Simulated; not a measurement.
# SH2, PBE: a self-consistent calculation at fixed positions

Program: an electronic-structure code (development build), plane waves with its own PAW datasets. The system is an isolated atom, molecule or cluster in a periodic box.

## Input

Lengths are in Å, energies in eV and positions fractional. Keys for the starting density, mixing and convergence are left out.

```yaml
crystal:
  lattice:
    - [9.895051, 0.0, 0.0]
    - [0.0, 10.529857, 0.0]
    - [0.0, 0.0, 10.02506]
  atoms:
    - { symbol: S, position: [0.551171465, 0.513709776, 0.46720762] }
    - { symbol: H, position: [0.49152191, 0.421770356, 0.556992047] }
    - { symbol: H, position: [0.448828535, 0.578229644, 0.443007953] }
kpoints:
  mp_grid: { grid: [1, 1, 1], shift: [0.0, 0.0, 0.0] }
magnetization:
  spin_polarized: false
scf:
  occupations: { method: fermi_dirac }
  lower_state_search: "off"
hamiltonian:
  pseudopotentials: { kind: paw }
  xc: pbe
basis:
  ecutwfc: 420
```

## Result

- Free energy: -933.7828 eV per cell, -311.2609 eV per atom (its zero depends on the PAW datasets)
- Energy extrapolated to zero smearing: -933.7828 eV per cell
- Valence electrons: 8
- k-points at the start of the run: 1
- Spin: not polarised

Electrons near each atom are the smooth valence density's integral over a sphere (radii in Å: S 1.32, H 0.66). The spheres may overlap, only waves up to 11 Å⁻¹ are summed, and the values aren't ionic charges.

| Atom | Electrons |
|---|---|
| S 1 | 5.63 |
| H 2 | 0.66 |
| H 3 | 0.87 |

Long-wave Fourier components of the smooth valence density, as its integral over the cell times exp(-iG·r), in electrons:

| h k l | d, Å | Re | Im |
|---|---|---|---|
| 0 1 0 | 10.530 | -7.29 | 0.49 |
| 0 0 1 | 10.025 | -7.21 | -1.17 |
| 1 0 0 | 9.895 | -7.11 | 1.50 |
| 0 1 1 | 7.261 | 6.84 | 0.63 |
| 0 1 -1 | 7.261 | 6.30 | -1.55 |
| 1 1 0 | 7.211 | 6.41 | -1.82 |
| 1 -1 0 | 7.211 | 6.55 | -1.00 |
| 1 0 1 | 7.042 | 6.66 | -0.34 |
| 1 0 -1 | 7.042 | 6.16 | -2.37 |
| 1 1 1 | 5.854 | -6.27 | 0.67 |
| 1 1 -1 | 5.854 | -5.28 | 2.64 |
| 1 -1 1 | 5.854 | -5.91 | -0.02 |
| 1 -1 -1 | 5.854 | -5.93 | 1.80 |
| 0 2 0 | 5.265 | 5.51 | -0.81 |

This state isn't known to be the ground state.
